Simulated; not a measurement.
# CO2, r2SCAN: a self-consistent calculation at fixed positions

Program: an electronic-structure code (development build), plane waves with its own PAW datasets. The system is an isolated atom, molecule or cluster in a periodic box.

## Input

Lengths are in Å, energies in eV and positions fractional. Keys for the starting density, mixing and convergence are left out.

```yaml
crystal:
  lattice:
    - [9.483319, 0.0, 0.0]
    - [0.0, 9.483319, 0.0]
    - [0.0, 0.0, 9.483319]
  atoms:
    - { symbol: C, position: [0.5, 0.5, 0.5] }
    - { symbol: O, position: [0.5, 0.5, 0.622567561] }
    - { symbol: O, position: [0.5, 0.5, 0.377432439] }
kpoints:
  mp_grid: { grid: [1, 1, 1], shift: [0.0, 0.0, 0.0] }
magnetization:
  spin_polarized: false
scf:
  occupations: { method: fermi_dirac }
  lower_state_search: "off"
hamiltonian:
  pseudopotentials: { kind: paw }
  xc: r2scan
basis:
  ecutwfc: 500
```

## Result

- Free energy: -1387.5189 eV per cell, -462.5063 eV per atom (its zero depends on the PAW datasets)
- Energy extrapolated to zero smearing: -1387.5189 eV per cell
- Valence electrons: 16
- k-points at the start of the run: 1
- Spin: not polarised

Electrons near each atom are the smooth valence density's integral over a sphere (radii in Å: C 1.06, O 0.95). The spheres may overlap, only waves up to 11 Å⁻¹ are summed, and the values aren't ionic charges.

| Atom | Electrons |
|---|---|
| C 1 | 6.01 |
| O 2 | 6.02 |
| O 3 | 6.02 |

Long-wave Fourier components of the smooth valence density, as its integral over the cell times exp(-iG·r), in electrons:

| h k l | d, Å | Re | Im |
|---|---|---|---|
| 0 0 1 | 9.483 | -11.9 | 0.00 |
| 0 1 0 | 9.483 | -15.3 | 0.00 |
| 1 0 0 | 9.483 | -15.3 | 0.00 |
| 0 1 1 | 6.706 | 11.4 | 0.00 |
| 0 1 -1 | 6.706 | 11.4 | 0.00 |
| 1 0 1 | 6.706 | 11.4 | 0.00 |
| 1 0 -1 | 6.706 | 11.4 | 0.00 |
| 1 1 0 | 6.706 | 14.7 | 0.00 |
| 1 -1 0 | 6.706 | 14.7 | 0.00 |
| 1 1 1 | 5.475 | -11.0 | 0.00 |
| 1 1 -1 | 5.475 | -11.0 | 0.00 |
| 1 -1 1 | 5.475 | -11.0 | 0.00 |
| 1 -1 -1 | 5.475 | -11.0 | 0.00 |
| 0 0 2 | 4.742 | 3.01 | 0.00 |

This state isn't known to be the ground state.
